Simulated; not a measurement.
# GdAs, r2SCAN: a self-consistent calculation at fixed positions

Program: an electronic-structure code (development build), plane waves with its own PAW datasets. The cell is a known structure type with other elements put in, at an estimated volume. It was generated, and needn't be a real material.

## Input

Lengths are in Å, energies in eV and positions fractional. Keys for the starting density, mixing and convergence are left out.

```yaml
crystal:
  lattice:
    - [0.0, 2.99009093, 2.99009093]
    - [2.99009093, 0.0, 2.99009093]
    - [2.99009093, 2.99009093, 0.0]
  atoms:
    - { symbol: Gd, position: [0.0, 0.0, 0.0], spin: 7.0 }
    - { symbol: As, position: [0.5, 0.5, 0.5] }
kpoints:
  mp_grid: { grid: [5, 5, 5], shift: [0.0, 0.0, 0.0] }
magnetization:
  spin_polarized: true
scf:
  occupations: { method: fermi_dirac, width: 0.0624 }
hamiltonian:
  pseudopotentials: { kind: paw }
  xc: r2scan
basis:
  ecutwfc: 500
```

## Result

- Free energy: -14214.2682 eV per cell, -7107.1341 eV per atom (its zero depends on the PAW datasets)
- Energy extrapolated to zero smearing: -14214.2667 eV per cell
- Valence electrons: 33
- k-points at the start of the run: 10
- Spin: collinear
- Total spin moment of the cell: about 7.0 μB

Electrons near each atom are the smooth valence density's integral over a sphere (radii in Å: Gd 1.40, As 1.40). The spheres may overlap, only waves up to 11 Å⁻¹ are summed, and the values aren't ionic charges. The spin moments are the program's own, from other spheres that don't overlap.

| Atom | Electrons | Spin moment, μB |
|---|---|---|
| Gd 1 | 15.59 | 7.03 |
| As 2 | 14.26 | -0.09 |

Long-wave Fourier components of the smooth valence density, as its integral over the cell times exp(-iG·r), in electrons:

| h k l | d, Å | Re | Im |
|---|---|---|---|
| 0 0 1 | 3.453 | 0.47 | 0.00 |
| 0 1 0 | 3.453 | 0.47 | 0.00 |
| 1 0 0 | 3.453 | 0.47 | 0.00 |
| 1 1 1 | 3.453 | 0.47 | 0.00 |
| 0 1 1 | 2.990 | 20.4 | 0.00 |
| 1 0 1 | 2.990 | 20.4 | 0.00 |
| 1 1 0 | 2.990 | 20.4 | 0.00 |
| 0 1 -1 | 2.114 | 14.6 | 0.00 |
| 1 0 -1 | 2.114 | 14.6 | 0.00 |
| 1 1 2 | 2.114 | 14.6 | 0.00 |
| 1 2 1 | 2.114 | 14.6 | 0.00 |
| 1 -1 0 | 2.114 | 14.6 | 0.00 |
| 2 1 1 | 2.114 | 14.6 | 0.00 |
| 0 1 2 | 1.803 | -0.82 | 0.00 |

This state isn't known to be the ground state.
